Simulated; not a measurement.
# CoZn15O16, r2SCAN: a self-consistent calculation at fixed positions

Program: an electronic-structure code (development build), plane waves with its own PAW datasets. The cell is a crystal's, with a point defect. It was generated, and needn't be a real material.

## Input

Lengths are in Å, energies in eV and positions fractional. Keys for the starting density, mixing and convergence are left out.

```yaml
crystal:
  lattice:
    - [6.58070125, 0.0, 0.0]
    - [-3.29035062, 5.69905445, 0.0]
    - [0.0, 0.0, 10.62783251]
  atoms:
    - { symbol: Co, position: [0.166666667, 0.833333333, 0.0], spin: 4.0 }
    - { symbol: Zn, position: [0.166666667, 0.833333333, 0.5] }
    - { symbol: Zn, position: [0.166666667, 0.333333333, 0.0] }
    - { symbol: Zn, position: [0.166666667, 0.333333333, 0.5] }
    - { symbol: Zn, position: [0.666666667, 0.833333333, 0.0] }
    - { symbol: Zn, position: [0.666666667, 0.833333333, 0.5] }
    - { symbol: Zn, position: [0.666666667, 0.333333333, 0.0] }
    - { symbol: Zn, position: [0.666666667, 0.333333333, 0.5] }
    - { symbol: Zn, position: [0.333333333, 0.666666667, 0.25] }
    - { symbol: Zn, position: [0.333333333, 0.666666667, 0.75] }
    - { symbol: Zn, position: [0.333333333, 0.166666667, 0.25] }
    - { symbol: Zn, position: [0.333333333, 0.166666667, 0.75] }
    - { symbol: Zn, position: [0.833333333, 0.666666667, 0.25] }
    - { symbol: Zn, position: [0.833333333, 0.666666667, 0.75] }
    - { symbol: Zn, position: [0.833333333, 0.166666667, 0.25] }
    - { symbol: Zn, position: [0.833333333, 0.166666667, 0.75] }
    - { symbol: O, position: [0.166666667, 0.833333333, 0.1895] }
    - { symbol: O, position: [0.166666667, 0.833333333, 0.6895] }
    - { symbol: O, position: [0.166666667, 0.333333333, 0.1895] }
    - { symbol: O, position: [0.166666667, 0.333333333, 0.6895] }
    - { symbol: O, position: [0.666666667, 0.833333333, 0.1895] }
    - { symbol: O, position: [0.666666667, 0.833333333, 0.6895] }
    - { symbol: O, position: [0.666666667, 0.333333333, 0.1895] }
    - { symbol: O, position: [0.666666667, 0.333333333, 0.6895] }
    - { symbol: O, position: [0.333333333, 0.666666667, 0.4395] }
    - { symbol: O, position: [0.333333333, 0.666666667, 0.9395] }
    - { symbol: O, position: [0.333333333, 0.166666667, 0.4395] }
    - { symbol: O, position: [0.333333333, 0.166666667, 0.9395] }
    - { symbol: O, position: [0.833333333, 0.666666667, 0.4395] }
    - { symbol: O, position: [0.833333333, 0.666666667, 0.9395] }
    - { symbol: O, position: [0.833333333, 0.166666667, 0.4395] }
    - { symbol: O, position: [0.833333333, 0.166666667, 0.9395] }
kpoints:
  mp_grid: { grid: [3, 3, 2], shift: [0.0, 0.0, 0.5] }
magnetization:
  spin_polarized: true
scf:
  occupations: { method: fermi_dirac }
hamiltonian:
  pseudopotentials: { kind: paw }
  xc: r2scan
basis:
  ecutwfc: 500
total_charge: 1
```

## Result

- Free energy: -64129.8561 eV per cell, -2004.0580 eV per atom (its zero depends on the PAW datasets)
- Energy extrapolated to zero smearing: -64129.7505 eV per cell
- Valence electrons: 292
- k-points at the start of the run: 4
- Spin: collinear

Electrons near each atom are the smooth valence density's integral over a sphere (radii in Å: Co 1.39, Zn 1.40, O 0.95). The spheres may overlap, only waves up to 11 Å⁻¹ are summed, and the values aren't ionic charges. The spin moments are the program's own, from other spheres that don't overlap.

| Atom | Electrons | Spin moment, μB |
|---|---|---|
| Co 1 | 16.36 | 2.75 |
| Zn 2 | 11.57 | 0.00 |
| Zn 3 | 11.57 | 0.01 |
| Zn 4 | 11.57 | 0.00 |
| Zn 5 | 11.57 | 0.01 |
| Zn 6 | 11.57 | 0.00 |
| Zn 7 | 11.57 | 0.01 |
| Zn 8 | 11.57 | 0.00 |
| Zn 9 | 11.57 | 0.01 |
| Zn 10 | 11.57 | 0.01 |
| Zn 11 | 11.57 | 0.01 |
| Zn 12 | 11.57 | 0.01 |
| Zn 13 | 11.57 | 0.01 |
| Zn 14 | 11.57 | 0.01 |
| Zn 15 | 11.57 | 0.00 |
| Zn 16 | 11.57 | 0.00 |
| O 17 | 5.70 | 0.15 |
| O 18 | 5.70 | 0.00 |
| O 19 | 5.70 | 0.00 |
| O 20 | 5.70 | 0.01 |
| O 21 | 5.70 | 0.00 |
| O 22 | 5.70 | 0.01 |
| O 23 | 5.70 | 0.00 |
| O 24 | 5.70 | 0.01 |
| O 25 | 5.70 | 0.01 |
| O 26 | 5.70 | 0.14 |
| O 27 | 5.70 | 0.01 |
| O 28 | 5.70 | 0.14 |
| O 29 | 5.70 | 0.01 |
| O 30 | 5.70 | 0.14 |
| O 31 | 5.70 | 0.00 |
| O 32 | 5.71 | 0.00 |

Long-wave Fourier components of the smooth valence density, as its integral over the cell times exp(-iG·r), in electrons:

| h k l | d, Å | Re | Im |
|---|---|---|---|
| 0 0 1 | 10.628 | 4.80 | 0.00 |
| 0 1 0 | 5.699 | 2.32 | 3.95 |
| 1 0 0 | 5.699 | 2.32 | -3.95 |
| 1 -1 0 | 5.699 | -2.32 | -3.95 |
| 0 0 2 | 5.314 | 4.52 | -0.06 |
| 0 1 1 | 5.022 | 2.27 | 3.92 |
| 0 1 -1 | 5.022 | 2.30 | 3.87 |
| 1 0 1 | 5.022 | 2.30 | -3.87 |
| 1 0 -1 | 5.022 | 2.27 | -3.92 |
| 1 -1 1 | 5.022 | -2.27 | -3.92 |
| 1 -1 -1 | 5.022 | -2.30 | -3.87 |
| 0 1 2 | 3.886 | 2.18 | 3.76 |
| 0 1 -2 | 3.886 | 2.17 | 3.70 |
| 1 0 2 | 3.886 | 2.17 | -3.70 |

This state isn't known to be the ground state.
